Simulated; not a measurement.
# S6Tl6B2, a composed functional: a self-consistent calculation at fixed positions

Program: an electronic-structure code (development build), plane waves with its own PAW datasets. The cell is strained, with displaced atoms. It was generated, and needn't be a real material.

## Input

Lengths are in Å, energies in eV and positions fractional. Keys for the starting density, mixing and convergence are left out.

```yaml
crystal:
  lattice:
    - [5.63611, -0.107295, 0.039937]
    - [-0.191157, 9.861912, 0.142687]
    - [-0.930902, 0.116077, 6.76211]
  atoms:
    - { symbol: S, position: [0.672323, 0.236777, 0.467765] }
    - { symbol: S, position: [0.327994, 0.7506, 0.564944] }
    - { symbol: Tl, position: [0.730515, 0.565113, 0.329393] }
    - { symbol: Tl, position: [0.233593, 0.087451, 0.661251] }
    - { symbol: Tl, position: [0.249072, 0.446038, 0.671347] }
    - { symbol: Tl, position: [0.712769, 0.96364, 0.31258] }
    - { symbol: B, position: [0.40732, 0.233609, 0.24735] }
    - { symbol: B, position: [0.618465, 0.741503, 0.758012] }
    - { symbol: S, position: [0.273304, 0.065058, 0.178301] }
    - { symbol: S, position: [0.754538, 0.57773, 0.877265] }
    - { symbol: S, position: [0.75854, 0.90974, 0.820333] }
    - { symbol: S, position: [0.253169, 0.415569, 0.146388] }
    - { symbol: Tl, position: [0.862364, 0.249665, 0.98065] }
    - { symbol: Tl, position: [0.185977, 0.756512, 0.016968] }
kpoints:
  mp_grid: { grid: [3, 2, 3], shift: [0.0, 0.5, 0.5] }
magnetization:
  spin_polarized: false
scf:
  occupations: { method: fermi_dirac }
  lower_state_search: "off"
hamiltonian:
  pseudopotentials: { kind: paw }
  xc: { exchange: { slater: 0.37, b88: 0.63 }, correlation: pbe }
basis:
  ecutwfc: 420
```

## Result

- Free energy: -73577.5533 eV per cell, -5255.5395 eV per atom (its zero depends on the PAW datasets)
- Energy extrapolated to zero smearing: -73577.5528 eV per cell
- Valence electrons: 120
- k-points at the start of the run: 9
- Spin: not polarised

Electrons near each atom are the smooth valence density's integral over a sphere (radii in Å: S 1.32, Tl 1.40, B 1.15). The spheres may overlap, only waves up to 11 Å⁻¹ are summed, and the values aren't ionic charges.

| Atom | Electrons |
|---|---|
| S 1 | 5.24 |
| S 2 | 5.22 |
| Tl 3 | 11.12 |
| Tl 4 | 11.11 |
| Tl 5 | 11.13 |
| Tl 6 | 11.18 |
| B 7 | 2.78 |
| B 8 | 2.92 |
| S 9 | 5.39 |
| S 10 | 5.29 |
| S 11 | 5.34 |
| S 12 | 5.20 |
| Tl 13 | 11.15 |
| Tl 14 | 11.14 |

Long-wave Fourier components of the smooth valence density, as the integral over the cell of the density times exp(-iG·r), in electrons:

| h k l | d, Å | Re | Im |
|---|---|---|---|
| 0 1 0 | 9.853 | 0.82 | -2.13 |
| 0 0 1 | 6.766 | 2.98 | -0.10 |
| 0 1 1 | 5.656 | -0.23 | -0.11 |
| 1 0 0 | 5.586 | -0.18 | -1.58 |
| 0 1 -1 | 5.503 | -2.19 | 4.95 |
| 1 -1 0 | 4.933 | 0.29 | 4.21 |
| 0 2 0 | 4.927 | 4.73 | -4.99 |
| 1 1 0 | 4.790 | -1.93 | -2.60 |
| 1 0 -1 | 4.609 | -3.05 | -4.83 |
| 1 -1 -1 | 4.254 | -4.40 | -2.83 |
| 1 1 -1 | 4.099 | 7.33 | -2.95 |
| 1 0 1 | 4.059 | 29.7 | 4.84 |
| 0 2 1 | 4.039 | -18.6 | -0.59 |
| 0 2 -1 | 3.928 | -15.8 | 9.19 |

This state isn't known to be the ground state.
